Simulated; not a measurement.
# YRu2Si2, a composed functional: a self-consistent calculation at fixed positions

Program: an electronic-structure code (development build), plane waves with its own PAW datasets. The cell matches entry 1538179 of the Crystallography Open Database, at 1.039 times its volume per atom.

## Input

Lengths are in Å, energies in eV and positions fractional. Keys for the starting density, mixing and convergence are left out.

```yaml
crystal:
  lattice:
    - [0.0, 4.20912, 0.0]
    - [4.20912, 0.0, 0.0]
    - [2.10456, 2.10456, -4.829847]
  atoms:
    - { symbol: "Y", position: [0.0, 0.0, 0.0], spin: 0.0 }
    - { symbol: Ru, position: [0.75, 0.25, 0.5], spin: 2.0 }
    - { symbol: Ru, position: [0.25, 0.75, 0.5], spin: 2.0 }
    - { symbol: Si, position: [0.375, 0.375, 0.25], spin: 0.0 }
    - { symbol: Si, position: [0.625, 0.625, 0.75], spin: 0.0 }
kpoints:
  mp_grid: { grid: [3, 3, 2], shift: [0, 0, 0] }
magnetization:
  spin_polarized: true
scf:
  occupations: { method: cold, width: 0.0596 }
hamiltonian:
  pseudopotentials: { kind: paw }
  xc:
    exchange: hjs_pbesol
    correlation: pbesol
    exx: { coeff: 0.171, omega: 0.161 }
basis:
  ecutwfc: 420
```

## Result

The hybrid ran on the mesh above. Its free energy and density were then corrected to a 5×5×4 mesh, by adding the change that a PBEsol run showed between the two meshes.

- Free energy: -16719.8732 eV per cell, -3343.9746 eV per atom (its zero depends on the PAW datasets)
- Valence electrons: 51
- k-points at the start of the run: 8
- Spin: collinear, with every site's spin moment under 0.01 μB

Electrons near each atom are the smooth valence density's integral over a sphere (radii in Å: Y 1.40, Ru 1.40, Si 1.40). The spheres may overlap, only waves up to 11 Å⁻¹ are summed, and the values aren't ionic charges.

| Atom | Electrons |
|---|---|
| Y 1 | 8.77 |
| Ru 2 | 15.38 |
| Ru 3 | 15.38 |
| Si 4 | 3.84 |
| Si 5 | 3.84 |

Long-wave Fourier components of the smooth valence density, as its integral over the cell times exp(-iG·r), in electrons:

| h k l | d, Å | Re | Im |
|---|---|---|---|
| 0 0 1 | 4.830 | -18.4 | 0.00 |
| 0 1 0 | 3.859 | 4.06 | 0.00 |
| 0 1 1 | 3.859 | 4.06 | 0.00 |
| 1 0 0 | 3.859 | 4.06 | 0.00 |
| 1 0 1 | 3.859 | 4.06 | 0.00 |
| 1 1 1 | 2.976 | -12.0 | 0.00 |
| 1 -1 0 | 2.976 | -12.0 | 0.00 |
| 0 1 2 | 2.557 | 5.08 | 0.00 |
| 0 1 -1 | 2.557 | 5.08 | 0.00 |
| 1 0 2 | 2.557 | 5.08 | 0.00 |
| 1 0 -1 | 2.557 | 5.08 | 0.00 |
| 1 1 0 | 2.534 | 20.3 | 0.00 |
| 1 1 2 | 2.534 | 20.3 | 0.00 |
| 1 -1 1 | 2.534 | 20.3 | 0.00 |

This state isn't known to be the ground state.
